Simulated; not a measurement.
# CsF6Nb, PBE: a self-consistent calculation at fixed positions

Program: an electronic-structure code (development build), plane waves with its own PAW datasets. The cell is disordered. It was generated, and needn't be a real material.

## Input

Lengths are in Å, energies in eV and positions fractional. Keys for the starting density, mixing and convergence are left out.

```yaml
crystal:
  lattice:
    - [5.58977, -0.471768, -0.592039]
    - [0.550857, 5.184048, 0.045842]
    - [0.687014, 0.480885, 5.572161]
  atoms:
    - { symbol: Cs, position: [0.112756, 0.985339, 0.678628] }
    - { symbol: F, position: [0.60741, 0.949003, 0.906759] }
    - { symbol: F, position: [0.665625, 0.707338, 0.485511] }
    - { symbol: F, position: [0.754597, 0.368344, 0.339851] }
    - { symbol: F, position: [0.756814, 0.789917, 0.170456] }
    - { symbol: F, position: [0.009381, 0.242654, 0.158072] }
    - { symbol: F, position: [0.047258, 0.53799, 0.344582] }
    - { symbol: Nb, position: [0.591387, 0.44804, 0.901317] }
kpoints:
  mp_grid: { grid: [3, 4, 3], shift: [0.0, 0.5, 0.5] }
magnetization:
  spin_polarized: false
scf:
  occupations: { method: fermi_dirac }
  lower_state_search: "off"
hamiltonian:
  pseudopotentials: { kind: paw }
  xc: pbe
basis:
  ecutwfc: 420
```

## Result

- Free energy: -15059.2959 eV per cell, -1882.4120 eV per atom (its zero depends on the PAW datasets)
- Energy extrapolated to zero smearing: -15059.0363 eV per cell
- Valence electrons: 64
- k-points at the start of the run: 18
- Spin: not polarised

Electrons near each atom are the smooth valence density's integral over a sphere (radii in Å: Cs 1.40, F 0.96, Nb 1.40). The spheres may overlap, only waves up to 11 Å⁻¹ are summed, and the values aren't ionic charges.

| Atom | Electrons |
|---|---|
| Cs 1 | 6.68 |
| F 2 | 6.58 |
| F 3 | 6.52 |
| F 4 | 6.51 |
| F 5 | 6.50 |
| F 6 | 6.51 |
| F 7 | 6.51 |
| Nb 8 | 10.55 |

Long-wave Fourier components of the smooth valence density, as its integral over the cell times exp(-iG·r), in electrons:

| h k l | d, Å | Re | Im |
|---|---|---|---|
| 1 0 0 | 5.639 | 1.23 | 22.0 |
| 0 0 1 | 5.603 | 3.90 | -7.86 |
| 0 1 0 | 5.183 | -7.52 | 2.33 |
| 0 1 1 | 4.024 | 2.46 | 4.18 |
| 1 0 1 | 3.990 | -0.99 | -10.2 |
| 1 0 -1 | 3.959 | -14.9 | 17.0 |
| 1 1 0 | 3.854 | -5.01 | -12.2 |
| 1 -1 0 | 3.779 | 6.52 | 0.81 |
| 0 1 -1 | 3.618 | 6.51 | -14.6 |
| 1 1 1 | 3.308 | -0.76 | 12.7 |
| 1 -1 -1 | 3.244 | -2.91 | -1.17 |
| 1 1 -1 | 3.057 | 4.52 | -5.60 |
| 1 -1 1 | 3.033 | 8.38 | 9.27 |
| 2 0 0 | 2.820 | 0.72 | -21.0 |

This state isn't known to be the ground state.
